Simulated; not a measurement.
# BaTiO3, PBE: a self-consistent calculation at fixed positions

Program: an electronic-structure code (development build), plane waves with its own PAW datasets. The cell is disordered. It was generated, and needn't be a real material.

## Input

Lengths are in Å, energies in eV and positions fractional. Keys for the starting density, mixing and convergence are left out.

```yaml
crystal:
  lattice:
    - [3.131591, 0.346519, 1.346169]
    - [-0.530614, 4.350782, -0.528116]
    - [-0.888179, -0.434704, 4.354072]
  atoms:
    - { symbol: Ba, position: [0.879256, 0.592358, 0.527582] }
    - { symbol: Ti, position: [0.234462, 0.159706, 0.828089] }
    - { symbol: O, position: [0.500086, 0.754444, 0.145821] }
    - { symbol: O, position: [0.669701, 0.29422, 0.083819] }
    - { symbol: O, position: [0.946909, 0.043734, 0.269871] }
kpoints:
  mp_grid: { grid: [5, 4, 4], shift: [0.0, 0.0, 0.0] }
magnetization:
  spin_polarized: true
  magnetic_field: 264.0
scf:
  occupations: { method: methfessel_paxton, width: 0.0248 }
hamiltonian:
  pseudopotentials: { kind: paw }
  xc: pbe
basis:
  ecutwfc: 420
```

## Result

- Free energy: -10146.2569 eV per cell, -2029.2514 eV per atom (its zero depends on the PAW datasets)
- Energy extrapolated to zero smearing: -10146.2569 eV per cell
- Valence electrons: 40
- k-points at the start of the run: 42
- Spin: collinear
- Total spin moment of the cell: about 1.7 μB

Electrons near each atom are the smooth valence density's integral over a sphere (radii in Å: Ba 1.40, Ti 1.40, O 0.95). The spheres may overlap, only waves up to 11 Å⁻¹ are summed, and the values aren't ionic charges. The spin moments are the program's own, from other spheres that don't overlap.

| Atom | Electrons | Spin moment, μB |
|---|---|---|
| Ba 1 | 7.66 | 0.04 |
| Ti 2 | 10.97 | 0.85 |
| O 3 | 5.44 | 0.14 |
| O 4 | 5.59 | 0.00 |
| O 5 | 5.53 | 0.03 |

Long-wave Fourier components of the smooth valence density, as its integral over the cell times exp(-iG·r), in electrons:

| h k l | d, Å | Re | Im |
|---|---|---|---|
| 0 1 0 | 4.334 | 3.76 | -5.65 |
| 0 0 1 | 4.310 | 5.76 | -3.07 |
| 0 1 -1 | 3.378 | -1.87 | -5.43 |
| 1 0 0 | 3.362 | 1.30 | 0.67 |
| 1 0 1 | 2.925 | 2.06 | -1.03 |
| 0 1 1 | 2.812 | 7.81 | -5.96 |
| 1 -1 0 | 2.685 | 5.69 | -2.12 |
| 1 1 0 | 2.629 | 0.14 | -7.45 |
| 1 -1 1 | 2.602 | 7.39 | 3.94 |
| 1 0 -1 | 2.442 | -13.5 | -2.79 |
| 1 1 1 | 2.279 | 2.89 | -12.2 |
| 1 1 -1 | 2.211 | 0.75 | 6.30 |
| 0 2 0 | 2.167 | -5.13 | -5.90 |
| 0 0 2 | 2.155 | -4.03 | -1.07 |

This state isn't known to be the ground state.
